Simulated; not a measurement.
# AgNMn3, PBE: a self-consistent calculation at fixed positions

Program: an electronic-structure code (development build), plane waves with its own PAW datasets. The cell is strained, with displaced atoms. It was generated, and needn't be a real material.

## Input

Lengths are in Å, energies in eV and positions fractional. Keys for the starting density, mixing and convergence are left out.

```yaml
crystal:
  lattice:
    - [4.043764, 0.059473, -0.011413]
    - [0.059473, 3.940805, 0.064507]
    - [-0.011413, 0.064507, 4.011181]
  atoms:
    - { symbol: Ag, position: [0.00856, 0.992656, 0.005638] }
    - { symbol: "N", position: [0.494042, 0.508597, 0.488133] }
    - { symbol: Mn, position: [0.998838, 0.522998, 0.484913] }
    - { symbol: Mn, position: [0.47973, 0.026379, 0.497012] }
    - { symbol: Mn, position: [0.52333, 0.502297, 0.004589] }
kpoints:
  mp_grid: { grid: [5, 5, 5], shift: [0.0, 0.5, 0.5] }
magnetization:
  spin_polarized: false
scf:
  occupations: { method: fermi_dirac }
  lower_state_search: "off"
hamiltonian:
  pseudopotentials: { kind: paw }
  xc: pbe
basis:
  ecutwfc: 420
```

## Result

- Free energy: -19669.6854 eV per cell, -3933.9371 eV per atom (its zero depends on the PAW datasets)
- Energy extrapolated to zero smearing: -19669.5311 eV per cell
- Valence electrons: 69
- k-points at the start of the run: 63
- Spin: not polarised

Electrons near each atom are the smooth valence density's integral over a sphere (radii in Å: Ag 1.40, N 1.02, Mn 1.40). The spheres may overlap, only waves up to 11 Å⁻¹ are summed, and the values aren't ionic charges.

| Atom | Electrons |
|---|---|
| Ag 1 | 18.21 |
| N 2 | 5.04 |
| Mn 3 | 14.67 |
| Mn 4 | 14.80 |
| Mn 5 | 14.70 |

Long-wave Fourier components of the smooth valence density, as its integral over the cell times exp(-iG·r), in electrons:

| h k l | d, Å | Re | Im |
|---|---|---|---|
| 1 0 0 | 4.042 | -0.79 | -0.64 |
| 0 0 1 | 4.010 | -0.95 | -2.55 |
| 0 1 0 | 3.938 | -1.04 | 0.80 |
| 1 1 0 | 2.864 | 5.22 | 0.02 |
| 0 1 1 | 2.856 | 5.34 | 1.64 |
| 1 0 -1 | 2.856 | 5.28 | 2.82 |
| 1 0 1 | 2.838 | 5.24 | 1.49 |
| 1 -1 0 | 2.780 | 5.46 | -6.59 |
| 0 1 -1 | 2.765 | 4.87 | -0.10 |
| 1 1 1 | 2.352 | 33.4 | -2.79 |
| 1 -1 -1 | 2.314 | 32.6 | 1.25 |
| 1 1 -1 | 2.310 | 32.7 | -3.07 |
| 1 -1 1 | 2.256 | 31.4 | 1.55 |
| 2 0 0 | 2.021 | 32.6 | -0.92 |

This state isn't known to be the ground state.
